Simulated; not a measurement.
# Tl6Pr2, PBE +U: a self-consistent calculation at fixed positions

Program: an electronic-structure code (development build), plane waves with its own PAW datasets. The cell matches entry 1537772 of the Crystallography Open Database, at 1.035 times its volume per atom.

## Input

Lengths are in Å, energies in eV and positions fractional. Keys for the starting density, mixing and convergence are left out.

```yaml
crystal:
  lattice:
    - [4.80719394, 0.0, 0.0]
    - [0.0, 4.80719394, 0.0]
    - [0.0, 0.0, 9.61438787]
  atoms:
    - { symbol: Tl, position: [0.0, 0.5, 0.25], spin: 0.0 }
    - { symbol: Tl, position: [0.0, 0.5, 0.75], spin: 0.0 }
    - { symbol: Tl, position: [0.5, 0.0, 0.25], spin: 0.0 }
    - { symbol: Tl, position: [0.5, 0.0, 0.75], spin: 0.0 }
    - { symbol: Tl, position: [0.5, 0.5, 0.0], spin: 0.0 }
    - { symbol: Tl, position: [0.5, 0.5, 0.5], spin: 0.0 }
    - { symbol: Pr, position: [0.0, 0.0, 0.0], spin: 2.0 }
    - { symbol: Pr, position: [0.0, 0.0, 0.5], spin: -2.0 }
kpoints:
  mp_grid: { grid: [4, 4, 2], shift: [0.0, 0.0, 0.0] }
magnetization:
  spin_polarized: true
scf:
  occupations: { method: fermi_dirac }
hamiltonian:
  pseudopotentials: { kind: paw }
  xc: pbe
  hubbard:
    projectors: all-electron-ortho-atomic
    sites: [{ species: Pr, l: f, u_eff: 6.79 }]
basis:
  ecutwfc: 420
```

## Result

- Free energy: -82535.2612 eV per cell, -10316.9076 eV per atom (its zero depends on the PAW datasets)
- Energy extrapolated to zero smearing: -82535.1918 eV per cell
- Valence electrons: 104
- k-points at the start of the run: 20 (the crystal's symmetry wasn't imposed)
- Spin: collinear
- Total spin moment of the cell: about 0.0 μB

Electrons near each atom are the smooth valence density's integral over a sphere (radii in Å: Tl 1.40, Pr 1.40). The spheres may overlap, only waves up to 11 Å⁻¹ are summed, and the values aren't ionic charges. The spin moments are the program's own, from other spheres that don't overlap.

| Atom | Electrons | Spin moment, μB |
|---|---|---|
| Tl 1 | 11.32 | 0.00 |
| Tl 2 | 11.32 | 0.00 |
| Tl 3 | 11.32 | 0.00 |
| Tl 4 | 11.32 | 0.00 |
| Tl 5 | 11.32 | 0.00 |
| Tl 6 | 11.32 | 0.00 |
| Pr 7 | 10.36 | 2.07 |
| Pr 8 | 10.36 | -2.07 |

Long-wave Fourier components of the smooth valence density, as its integral over the cell times exp(-iG·r), in electrons:

| h k l | d, Å | Re | Im |
|---|---|---|---|
| 0 1 0 | 4.807 | -1.93 | 0.00 |
| 1 0 0 | 4.807 | -1.93 | 0.00 |
| 0 0 2 | 4.807 | -1.94 | 0.00 |
| 1 1 0 | 3.399 | -2.78 | 0.00 |
| 1 -1 0 | 3.399 | -2.76 | 0.00 |
| 0 1 2 | 3.399 | -2.77 | 0.00 |
| 0 1 -2 | 3.399 | -2.77 | 0.00 |
| 1 0 2 | 3.399 | -2.77 | 0.00 |
| 1 0 -2 | 3.399 | -2.77 | 0.00 |
| 1 1 2 | 2.775 | 47.6 | 0.00 |
| 1 1 -2 | 2.775 | 47.6 | 0.00 |
| 1 -1 2 | 2.775 | 47.6 | 0.00 |
| 1 -1 -2 | 2.775 | 47.6 | 0.00 |
| 0 2 0 | 2.404 | 38.6 | 0.00 |

A later search on this cell and these settings reached a lower state, so the state above isn't the ground state. An open f shell has many self-consistent states, and a run often ends in a higher one.
